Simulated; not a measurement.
# S2O8Os2, r2SCAN with spin-orbit coupling: a self-consistent calculation at fixed positions

Program: an electronic-structure code (development build), plane waves with its own PAW datasets. The cell is a known structure type with other elements put in, then strained and with its atoms displaced. It was generated, and needn't be a real material.

## Input

Lengths are in Å, energies in eV and positions fractional. Keys for the starting density, mixing and convergence are left out.

```yaml
crystal:
  lattice:
    - [8.826566, 0.013943, -0.095992]
    - [0.010775, 6.929816, 0.048202]
    - [-0.591305, 0.033109, 4.666469]
  atoms:
    - { symbol: S, position: [0.311225, 0.265815, 0.987885] }
    - { symbol: S, position: [0.680934, 0.752707, 0.038181] }
    - { symbol: O, position: [0.371711, 0.236262, 0.708038] }
    - { symbol: O, position: [0.615798, 0.75483, 0.292649] }
    - { symbol: Os, position: [0.019243, 0.008545, 0.039314] }
    - { symbol: Os, position: [0.001611, 0.494515, 0.98351] }
    - { symbol: O, position: [0.152354, 0.242716, 0.943073] }
    - { symbol: O, position: [0.838814, 0.757744, 0.09339] }
    - { symbol: O, position: [0.389408, 0.056919, 0.141847] }
    - { symbol: O, position: [0.598414, 0.560647, 0.866043] }
    - { symbol: O, position: [0.629409, 0.944665, 0.894706] }
    - { symbol: O, position: [0.372337, 0.433539, 0.108993] }
kpoints:
  mp_grid: { grid: [2, 3, 4], shift: [0.0, 0.0, 0.5] }
magnetization:
  noncollinear: true
  spin_orbit: true
scf:
  occupations: { method: gaussian, width: 0.1283 }
hamiltonian:
  pseudopotentials: { kind: paw_fr }
  xc: r2scan
basis:
  ecutwfc: 500
```

## Result

- Free energy: -29075.5324 eV per cell, -2422.9610 eV per atom (its zero depends on the PAW datasets)
- Energy extrapolated to zero smearing: -29075.4207 eV per cell
- Valence electrons: 92
- k-points at the start of the run: 12
- Spin: spinor wavefunctions, with every site's spin moment under 0.01 μB

Electrons near each atom are the smooth valence density's integral over a sphere (radii in Å: S 1.32, O 0.95, Os 1.40). The spheres may overlap, only waves up to 11 Å⁻¹ are summed, and the values aren't ionic charges.

| Atom | Electrons |
|---|---|
| S 1 | 10.12 |
| S 2 | 10.09 |
| O 3 | 5.79 |
| O 4 | 5.97 |
| Os 5 | 14.15 |
| Os 6 | 14.11 |
| O 7 | 6.11 |
| O 8 | 6.07 |
| O 9 | 5.48 |
| O 10 | 5.52 |
| O 11 | 5.74 |
| O 12 | 5.99 |

Long-wave Fourier components of the smooth valence density, as its integral over the cell times exp(-iG·r), in electrons:

| h k l | d, Å | Re | Im |
|---|---|---|---|
| 1 0 0 | 8.744 | 5.46 | -2.44 |
| 0 1 0 | 6.929 | 1.01 | -1.43 |
| 1 1 0 | 5.444 | -29.9 | -1.93 |
| 1 -1 0 | 5.418 | 29.8 | 1.79 |
| 0 0 1 | 4.659 | 53.0 | -3.64 |
| 2 0 0 | 4.372 | 17.1 | -3.30 |
| 1 0 -1 | 4.367 | 14.4 | -0.27 |
| 1 0 1 | 3.897 | 17.4 | -3.27 |
| 0 1 1 | 3.892 | 9.71 | -6.54 |
| 0 1 -1 | 3.841 | -10.3 | 3.19 |
| 1 -1 -1 | 3.713 | 13.4 | 5.90 |
| 2 1 0 | 3.706 | 11.1 | -2.88 |
| 2 -1 0 | 3.689 | -13.3 | -2.44 |
| 1 1 -1 | 3.676 | -12.6 | 0.37 |

A later search on this cell and these settings reached a lower state, so the state above isn't the ground state.
